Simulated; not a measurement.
# Ir2Sb8Li2, r2SCAN: a self-consistent calculation at fixed positions

Program: an electronic-structure code (development build), plane waves with its own PAW datasets. The cell is a known structure type with other elements put in, at an estimated volume. It was generated, and needn't be a real material.

## Input

Lengths are in Å, energies in eV and positions fractional. Keys for the starting density, mixing and convergence are left out.

```yaml
crystal:
  lattice:
    - [0.0, 6.710537, 0.0]
    - [6.710537, 0.0, 0.0]
    - [3.355268, 3.355268, -5.769914]
  atoms:
    - { symbol: Ir, position: [0.25, 0.25, 0.5] }
    - { symbol: Ir, position: [0.75, 0.75, 0.5] }
    - { symbol: Sb, position: [0.70742, 0.5237, 0.26888] }
    - { symbol: Sb, position: [0.5237, 0.0237, 0.26888] }
    - { symbol: Sb, position: [0.0237, 0.20742, 0.26888] }
    - { symbol: Sb, position: [0.20742, 0.70742, 0.26888] }
    - { symbol: Sb, position: [0.79258, 0.29258, 0.73112] }
    - { symbol: Sb, position: [0.9763, 0.79258, 0.73112] }
    - { symbol: Sb, position: [0.4763, 0.9763, 0.73112] }
    - { symbol: Sb, position: [0.29258, 0.4763, 0.73112] }
    - { symbol: Li, position: [0.0, 0.0, 0.0] }
    - { symbol: Li, position: [0.5, 0.5, 0.0] }
kpoints:
  mp_grid: { grid: [3, 3, 3], shift: [0.0, 0.0, 0.0] }
magnetization:
  spin_polarized: false
scf:
  occupations: { method: gaussian, width: 0.0248 }
  lower_state_search: "off"
hamiltonian:
  pseudopotentials: { kind: paw }
  xc: r2scan
basis:
  ecutwfc: 500
```

## Result

- Free energy: -76300.9252 eV per cell, -6358.4104 eV per atom (its zero depends on the PAW datasets)
- Energy extrapolated to zero smearing: -76300.9219 eV per cell
- Valence electrons: 160
- k-points at the start of the run: 6
- Spin: not polarised

Electrons near each atom are the smooth valence density's integral over a sphere (radii in Å: Ir 1.40, Sb 1.40, Li 1.40). The spheres may overlap, only waves up to 11 Å⁻¹ are summed, and the values aren't ionic charges.

| Atom | Electrons |
|---|---|
| Ir 1 | 15.95 |
| Ir 2 | 15.95 |
| Sb 3 | 13.09 |
| Sb 4 | 13.09 |
| Sb 5 | 13.09 |
| Sb 6 | 13.09 |
| Sb 7 | 13.09 |
| Sb 8 | 13.09 |
| Sb 9 | 13.09 |
| Sb 10 | 13.09 |
| Li 11 | 2.75 |
| Li 12 | 2.75 |

Long-wave Fourier components of the smooth valence density, as its integral over the cell times exp(-iG·r), in electrons:

| h k l | d, Å | Re | Im |
|---|---|---|---|
| 0 0 1 | 5.770 | -36.2 | 0.00 |
| 1 1 1 | 4.745 | 3.85 | 0.00 |
| 1 -1 0 | 4.745 | 3.85 | 0.00 |
| 1 1 0 | 3.665 | -16.7 | 0.00 |
| 1 1 2 | 3.665 | -16.7 | 0.00 |
| 1 -1 1 | 3.665 | -16.7 | 0.00 |
| 1 -1 -1 | 3.665 | -16.7 | 0.00 |
| 0 2 1 | 3.355 | -5.12 | 0.00 |
| 2 0 1 | 3.355 | -5.12 | 0.00 |
| 1 2 1 | 2.904 | 35.1 | 0.00 |
| 1 2 2 | 2.904 | 35.1 | 0.00 |
| 1 -2 0 | 2.904 | -35.1 | 0.00 |
| 1 -2 -1 | 2.904 | -35.1 | 0.00 |
| 2 1 1 | 2.904 | -35.1 | 0.00 |

This state isn't known to be the ground state.
